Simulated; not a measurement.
# Ca2Cl2F2, a composed functional: a self-consistent calculation at fixed positions

Program: an electronic-structure code (development build), plane waves with its own PAW datasets. The cell is strained, with displaced atoms. It was generated, and needn't be a real material.

## Input

Lengths are in Å, energies in eV and positions fractional. Keys for the starting density, mixing and convergence are left out.

```yaml
crystal:
  lattice:
    - [3.917017, 0.031009, 0.057532]
    - [0.031009, 3.905537, 0.04928]
    - [0.100732, 0.086285, 6.783608]
  atoms:
    - { symbol: Ca, position: [0.176719, 0.248202, 0.195008] }
    - { symbol: Ca, position: [0.785634, 0.681097, 0.854321] }
    - { symbol: Cl, position: [0.256165, 0.256647, 0.585428] }
    - { symbol: Cl, position: [0.75173, 0.748796, 0.332542] }
    - { symbol: F, position: [0.718571, 0.219668, 0.975647] }
    - { symbol: F, position: [0.392307, 0.767357, 0.008588] }
kpoints:
  mp_grid: { grid: [5, 5, 3], shift: [0.0, 0.0, 0.0] }
magnetization:
  spin_polarized: false
scf:
  occupations: { method: tetrahedron }
  lower_state_search: "off"
hamiltonian:
  pseudopotentials: { kind: paw }
  xc: { exchange: { rpbe: 0.88, pbe: 0.12 }, correlation: pbe }
basis:
  ecutwfc: 420
```

## Result

- Free energy: -7437.7191 eV per cell, -1239.6199 eV per atom (its zero depends on the PAW datasets)
- Valence electrons: 48
- k-points at the start of the run: 38
- Spin: not polarised

Electrons near each atom are the smooth valence density's integral over a sphere (radii in Å: Ca 1.40, Cl 1.28, F 0.96). The spheres may overlap, only waves up to 11 Å⁻¹ are summed, and the values aren't ionic charges.

| Atom | Electrons |
|---|---|
| Ca 1 | 8.46 |
| Ca 2 | 9.04 |
| Cl 3 | 6.27 |
| Cl 4 | 6.31 |
| F 5 | 6.80 |
| F 6 | 6.82 |

Long-wave Fourier components of the smooth valence density, as its integral over the cell times exp(-iG·r), in electrons:

| h k l | d, Å | Re | Im |
|---|---|---|---|
| 0 0 1 | 6.780 | 13.0 | -2.80 |
| 1 0 0 | 3.915 | -1.58 | 2.75 |
| 0 1 0 | 3.904 | -1.17 | -0.54 |
| 1 0 1 | 3.434 | -9.15 | 3.88 |
| 0 1 1 | 3.421 | -2.93 | 0.98 |
| 0 0 2 | 3.390 | 4.92 | 3.08 |
| 1 0 -1 | 3.349 | 1.40 | 6.91 |
| 0 1 -1 | 3.347 | 3.59 | 5.03 |
| 1 1 0 | 2.786 | -8.44 | -5.71 |
| 1 -1 0 | 2.744 | 6.02 | 2.68 |
| 1 1 1 | 2.613 | 4.82 | -2.13 |
| 1 0 2 | 2.601 | -21.3 | 0.89 |
| 0 1 2 | 2.592 | -8.43 | -1.60 |
| 1 -1 1 | 2.546 | -3.76 | -0.22 |

This state isn't known to be the ground state.
